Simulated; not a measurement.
# O4Ru2Co4, PBE: a self-consistent calculation at fixed positions

Program: an electronic-structure code (development build), plane waves with its own PAW datasets. The cell is a stack of two films. It was generated, and needn't be a real material.

## Input

Lengths are in Å, energies in eV and positions fractional. Keys for the starting density, mixing and convergence are left out.

```yaml
crystal:
  lattice:
    - [4.528238, 0.087007, -0.021336]
    - [0.05505, 2.877305, -0.018937]
    - [-0.046292, -0.064937, 10.29366]
  atoms:
    - { symbol: O, position: [0.971058, 0.78649, 0.195905] }
    - { symbol: O, position: [0.132589, 0.231638, 0.474054] }
    - { symbol: O, position: [0.388029, 0.264597, 0.216149] }
    - { symbol: O, position: [0.528992, 0.755588, 0.488951] }
    - { symbol: Ru, position: [0.111756, 0.288784, 0.064219] }
    - { symbol: Ru, position: [0.244451, 0.758448, 0.346155] }
    - { symbol: Co, position: [0.798205, 0.17457, 0.882922] }
    - { symbol: Co, position: [0.317174, 0.166272, 0.646516] }
    - { symbol: Co, position: [0.987591, 0.70147, 0.651344] }
    - { symbol: Co, position: [0.489714, 0.669686, 0.883519] }
kpoints:
  mp_grid: { grid: [4, 6, 2], shift: [0.5, 0.0, 0.5] }
magnetization:
  spin_polarized: false
scf:
  occupations: { method: fermi_dirac }
  lower_state_search: "off"
hamiltonian:
  pseudopotentials: { kind: paw }
  xc: pbe
basis:
  ecutwfc: 420
```

## Result

- Free energy: -34517.5278 eV per cell, -3451.7528 eV per atom (its zero depends on the PAW datasets)
- Energy extrapolated to zero smearing: -34517.2097 eV per cell
- Valence electrons: 124
- k-points at the start of the run: 24
- Spin: not polarised

Electrons near each atom are the smooth valence density's integral over a sphere (radii in Å: O 0.95, Ru 1.40, Co 1.39). The spheres may overlap, only waves up to 11 Å⁻¹ are summed, and the values aren't ionic charges.

| Atom | Electrons |
|---|---|
| O 1 | 5.61 |
| O 2 | 5.65 |
| O 3 | 5.62 |
| O 4 | 5.50 |
| Ru 5 | 15.11 |
| Ru 6 | 15.60 |
| Co 7 | 17.20 |
| Co 8 | 16.98 |
| Co 9 | 16.69 |
| Co 10 | 17.03 |

Long-wave Fourier components of the smooth valence density, as its integral over the cell times exp(-iG·r), in electrons:

| h k l | d, Å | Re | Im |
|---|---|---|---|
| 0 0 1 | 10.293 | 1.90 | 17.5 |
| 0 0 2 | 5.146 | 0.00 | 0.90 |
| 1 0 0 | 4.526 | 7.74 | -24.8 |
| 1 0 -1 | 4.156 | 13.0 | 23.4 |
| 1 0 1 | 4.129 | -16.2 | 14.0 |
| 0 0 3 | 3.431 | 7.83 | 20.7 |
| 1 0 -2 | 3.413 | 17.1 | 25.9 |
| 1 0 2 | 3.384 | -17.8 | -20.2 |
| 0 1 0 | 2.876 | 1.61 | 1.08 |
| 0 1 -1 | 2.779 | -6.76 | -14.4 |
| 0 1 1 | 2.760 | -2.10 | -11.4 |
| 1 0 -3 | 2.746 | 26.2 | -10.9 |
| 1 0 3 | 2.723 | 2.89 | -35.6 |
| 0 0 4 | 2.573 | -37.4 | 14.6 |

This state isn't known to be the ground state.
